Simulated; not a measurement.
# F6Rb2Th, HSE06: a self-consistent calculation at fixed positions

Program: an electronic-structure code (development build), plane waves with its own PAW datasets. The cell matches entry 2310863 of the Crystallography Open Database, at 1.034 times its volume per atom.

## Input

Lengths are in Å, energies in eV and positions fractional. Keys for the starting density, mixing and convergence are left out.

```yaml
crystal:
  lattice:
    - [3.463424, 5.998822, 0.0]
    - [-3.463424, 5.998822, 0.0]
    - [0.0, 0.0, 3.872967]
  atoms:
    - { symbol: F, position: [0.22, 0.78, 0.5] }
    - { symbol: F, position: [0.78, 0.0, 0.5] }
    - { symbol: F, position: [0.0, 0.22, 0.5] }
    - { symbol: Rb, position: [0.3333, 0.3334, 0.5] }
    - { symbol: Rb, position: [0.6667, 0.6666, 0.5] }
    - { symbol: F, position: [0.64, 0.36, 0.0] }
    - { symbol: F, position: [0.36, 0.0, 0.0] }
    - { symbol: F, position: [0.0, 0.64, 0.0] }
    - { symbol: Th, position: [0.0, 0.0, 0.0] }
kpoints:
  mp_grid: { grid: [2, 2, 3], shift: [0, 0, 0] }
magnetization:
  spin_polarized: false
scf:
  occupations: { method: fermi_dirac }
hamiltonian:
  pseudopotentials: { kind: paw }
  xc: hse06
basis:
  ecutwfc: 420
```

## Result

The hybrid ran on the mesh above. Its free energy and density were then corrected to a 3×3×5 mesh, by adding the change that a PBE run showed between the two meshes.

- Free energy: -24640.0229 eV per cell, -2737.7803 eV per atom (its zero depends on the PAW datasets)
- Valence electrons: 72
- k-points at the start of the run: 6
- Spin: not polarised

Electrons near each atom are the smooth valence density's integral over a sphere (radii in Å: F 0.96, Rb 1.40, Th 1.40). The spheres may overlap, only waves up to 11 Å⁻¹ are summed, and the values aren't ionic charges.

| Atom | Electrons |
|---|---|
| F 1 | 6.76 |
| F 2 | 6.76 |
| F 3 | 6.76 |
| Rb 4 | 7.48 |
| Rb 5 | 7.48 |
| F 6 | 6.72 |
| F 7 | 6.72 |
| F 8 | 6.72 |
| Th 9 | 8.23 |

Long-wave Fourier components of the smooth valence density, as its integral over the cell times exp(-iG·r), in electrons:

| h k l | d, Å | Re | Im |
|---|---|---|---|
| 0 1 0 | 5.999 | 8.57 | 0.00 |
| 1 1 0 | 5.999 | 8.58 | 0.00 |
| 1 0 0 | 5.999 | 8.58 | 0.00 |
| 0 0 1 | 3.873 | -5.34 | 0.00 |
| 1 -1 0 | 3.463 | 2.73 | -5.72 |
| 1 2 0 | 3.463 | 2.73 | -5.72 |
| 2 1 0 | 3.463 | 2.73 | 5.72 |
| 0 1 1 | 3.254 | -0.55 | 0.00 |
| 0 1 -1 | 3.254 | -0.55 | 0.00 |
| 1 1 1 | 3.254 | -0.56 | 0.00 |
| 1 1 -1 | 3.254 | -0.56 | 0.00 |
| 1 0 1 | 3.254 | -0.56 | 0.00 |
| 1 0 -1 | 3.254 | -0.56 | 0.00 |
| 0 2 0 | 2.999 | -1.66 | 0.00 |

This state isn't known to be the ground state.
